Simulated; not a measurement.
# ONa2, a composed functional: a self-consistent calculation at fixed positions

Program: an electronic-structure code (development build), plane waves with its own PAW datasets. The cell matches entry 1010876 of the Crystallography Open Database, at 0.976 times its volume per atom.

## Input

Lengths are in Å, energies in eV and positions fractional. Keys for the starting density, mixing and convergence are left out.

```yaml
crystal:
  lattice:
    - [0.0, 2.75234886, 2.75234886]
    - [2.75234886, 0.0, 2.75234886]
    - [2.75234886, 2.75234886, 0.0]
  atoms:
    - { symbol: O, position: [0.0, 0.0, 0.0] }
    - { symbol: Na, position: [0.25, 0.25, 0.25] }
    - { symbol: Na, position: [0.75, 0.75, 0.75] }
kpoints:
  mp_grid: { grid: [6, 6, 6], shift: [0.0, 0.0, 0.0] }
magnetization:
  spin_polarized: false
scf:
  occupations: { method: fermi_dirac }
  lower_state_search: "off"
hamiltonian:
  pseudopotentials: { kind: paw }
  xc: { exchange: b88, correlation: pbe }
basis:
  ecutwfc: 420
```

## Result

- Free energy: -3546.5467 eV per cell, -1182.1822 eV per atom (its zero depends on the PAW datasets)
- Energy extrapolated to zero smearing: -3546.5467 eV per cell
- Valence electrons: 24
- k-points at the start of the run: 16
- Spin: not polarised

Electrons near each atom are the smooth valence density's integral over a sphere (radii in Å: O 0.95, Na 1.40). The spheres may overlap, only waves up to 11 Å⁻¹ are summed, and the values aren't ionic charges.

| Atom | Electrons |
|---|---|
| O 1 | 5.60 |
| Na 2 | 8.49 |
| Na 3 | 8.49 |

Long-wave Fourier components of the smooth valence density, as its integral over the cell times exp(-iG·r), in electrons:

| h k l | d, Å | Re | Im |
|---|---|---|---|
| 0 1 0 | 3.178 | 4.87 | 0.00 |
| 1 0 0 | 3.178 | 4.87 | 0.00 |
| 1 1 1 | 3.178 | 4.87 | 0.00 |
| 0 0 1 | 3.178 | 4.87 | 0.00 |
| 0 1 1 | 2.752 | -8.57 | 0.00 |
| 1 0 1 | 2.752 | -8.57 | 0.00 |
| 1 1 0 | 2.752 | -8.57 | 0.00 |
| 1 1 2 | 1.946 | 13.3 | 0.00 |
| 1 2 1 | 1.946 | 13.3 | 0.00 |
| 1 -1 0 | 1.946 | 13.3 | 0.00 |
| 2 1 1 | 1.946 | 13.3 | 0.00 |
| 0 1 -1 | 1.946 | 13.3 | 0.00 |
| 1 0 -1 | 1.946 | 13.3 | 0.00 |
| 0 2 1 | 1.660 | 2.12 | 0.00 |

This state isn't known to be the ground state.
